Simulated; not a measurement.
# Se4Y2Rb2, PBE: a self-consistent calculation at fixed positions

Program: an electronic-structure code (development build), plane waves with its own PAW datasets. The cell is a slab in vacuum. It was generated, and needn't be a real material.

## Input

Lengths are in Å, energies in eV and positions fractional. Keys for the starting density, mixing and convergence are left out.

```yaml
crystal:
  lattice:
    - [4.281224, 0.0, 0.0]
    - [-2.15105, 3.696884, 0.0]
    - [0.0, 0.0, 29.90911726]
  atoms:
    - { symbol: Se, position: [0.188269, 0.794456, 0.2666853] }
    - { symbol: Se, position: [0.882747, 0.145153, 0.53039162] }
    - { symbol: Se, position: [0.542782, 0.467373, 0.42050972] }
    - { symbol: Se, position: [0.212898, 0.820007, 0.67860389] }
    - { symbol: "Y", position: [0.207155, 0.801299, 0.47518296] }
    - { symbol: "Y", position: [0.879899, 0.114651, 0.7333147] }
    - { symbol: Rb, position: [0.851505, 0.113451, 0.34442029] }
    - { symbol: Rb, position: [0.549423, 0.447422, 0.6050635] }
kpoints:
  mp_grid: { grid: [5, 5, 1], shift: [0.5, 0.0, 0.0] }
magnetization:
  spin_polarized: false
scf:
  occupations: { method: fermi_dirac }
hamiltonian:
  pseudopotentials: { kind: paw }
  xc: pbe
basis:
  ecutwfc: 420
```

## Result

- Free energy: -36116.4359 eV per cell, -4514.5545 eV per atom (its zero depends on the PAW datasets)
- Energy extrapolated to zero smearing: -36116.3037 eV per cell
- Valence electrons: 104
- k-points at the start of the run: 13
- Spin: not polarised

Electrons near each atom are the smooth valence density's integral over a sphere (radii in Å: Se 1.40, Y 1.40, Rb 1.40). The spheres may overlap, only waves up to 11 Å⁻¹ are summed, and the values aren't ionic charges.

| Atom | Electrons |
|---|---|
| Se 1 | 14.60 |
| Se 2 | 15.09 |
| Se 3 | 15.07 |
| Se 4 | 15.06 |
| Y 5 | 8.68 |
| Y 6 | 8.65 |
| Rb 7 | 7.47 |
| Rb 8 | 7.49 |

Long-wave Fourier components of the smooth valence density, as its integral over the cell times exp(-iG·r), in electrons:

| h k l | d, Å | Re | Im |
|---|---|---|---|
| 0 0 1 | 29.909 | -62.1 | 1.05 |
| 0 0 2 | 14.955 | -3.42 | -1.03 |
| 0 0 3 | 9.970 | 11.1 | -4.00 |
| 0 0 4 | 7.477 | 18.9 | 12.1 |
| 0 0 5 | 5.982 | -20.0 | -11.0 |
| 0 0 6 | 4.985 | -6.77 | -4.88 |
| 0 0 7 | 4.273 | 15.2 | 19.5 |
| 0 0 8 | 3.739 | -1.42 | -15.5 |
| 1 -1 0 | 3.709 | -9.99 | -3.81 |
| 1 0 0 | 3.700 | 9.02 | -7.73 |
| 0 1 0 | 3.697 | 9.73 | 7.37 |
| 1 -1 1 | 3.681 | -7.54 | -0.85 |
| 1 -1 -1 | 3.681 | 4.59 | -0.45 |
| 1 0 1 | 3.672 | -3.38 | 1.26 |

This state isn't known to be the ground state.
